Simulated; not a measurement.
# Co2Sb2S2, r2SCAN: a self-consistent calculation at fixed positions

Program: an electronic-structure code (development build), plane waves with its own PAW datasets. The cell is a crystal's, with a point defect. It was generated, and needn't be a real material.

## Input

Lengths are in Å, energies in eV and positions fractional. Keys for the starting density, mixing and convergence are left out.

```yaml
crystal:
  lattice:
    - [4.945016, 0.061852, -0.059484]
    - [0.074278, 5.911968, 0.098309]
    - [-0.044043, 0.060611, 3.596963]
  atoms:
    - { symbol: Co, position: [0.23678, 0.992411, 0.084306] }
    - { symbol: Sb, position: [0.699022, 0.468566, 0.466266] }
    - { symbol: Sb, position: [0.020158, 0.344427, 0.010687] }
    - { symbol: Co, position: [0.918698, 0.882416, 0.552589] }
    - { symbol: S, position: [0.442723, 0.624409, 0.085041] }
    - { symbol: S, position: [0.576282, 0.119469, 0.491522] }
kpoints:
  mp_grid: { grid: [4, 3, 5], shift: [0.5, 0.5, 0.0] }
magnetization:
  spin_polarized: false
scf:
  occupations: { method: fermi_dirac }
  lower_state_search: "off"
hamiltonian:
  pseudopotentials: { kind: paw }
  xc: r2scan
basis:
  ecutwfc: 500
```

## Result

- Free energy: -25065.1394 eV per cell, -4177.5232 eV per atom (its zero depends on the PAW datasets)
- Energy extrapolated to zero smearing: -25065.0345 eV per cell
- Valence electrons: 76
- k-points at the start of the run: 30
- Spin: not polarised

Electrons near each atom are the smooth valence density's integral over a sphere (radii in Å: Co 1.39, Sb 1.40, S 1.32). The spheres may overlap, only waves up to 11 Å⁻¹ are summed, and the values aren't ionic charges.

| Atom | Electrons |
|---|---|
| Co 1 | 16.79 |
| Sb 2 | 14.14 |
| Sb 3 | 13.54 |
| Co 4 | 16.55 |
| S 5 | 5.79 |
| S 6 | 5.71 |

Long-wave Fourier components of the smooth valence density, as the integral over the cell of the density times exp(-iG·r), in electrons:

| h k l | d, Å | Re | Im |
|---|---|---|---|
| 0 1 0 | 5.908 | 7.71 | -1.72 |
| 1 0 0 | 4.943 | 14.5 | 2.65 |
| 1 1 0 | 3.840 | 6.57 | -15.8 |
| 1 -1 0 | 3.744 | 8.80 | -15.8 |
| 0 0 1 | 3.595 | -1.29 | -7.24 |
| 0 1 1 | 3.118 | -0.45 | -10.2 |
| 0 1 -1 | 3.026 | 4.48 | -9.52 |
| 0 2 0 | 2.954 | 18.7 | 19.9 |
| 1 0 -1 | 2.942 | 9.14 | -32.0 |
| 1 0 1 | 2.873 | -4.93 | -23.0 |
| 1 -1 -1 | 2.647 | -6.85 | 6.10 |
| 1 1 1 | 2.628 | -20.5 | -23.3 |
| 1 1 -1 | 2.621 | 2.70 | -21.3 |
| 1 2 0 | 2.565 | -9.50 | 16.1 |

This state isn't known to be the ground state. Spin polarisation was switched off, and a magnetic state may lie much lower.
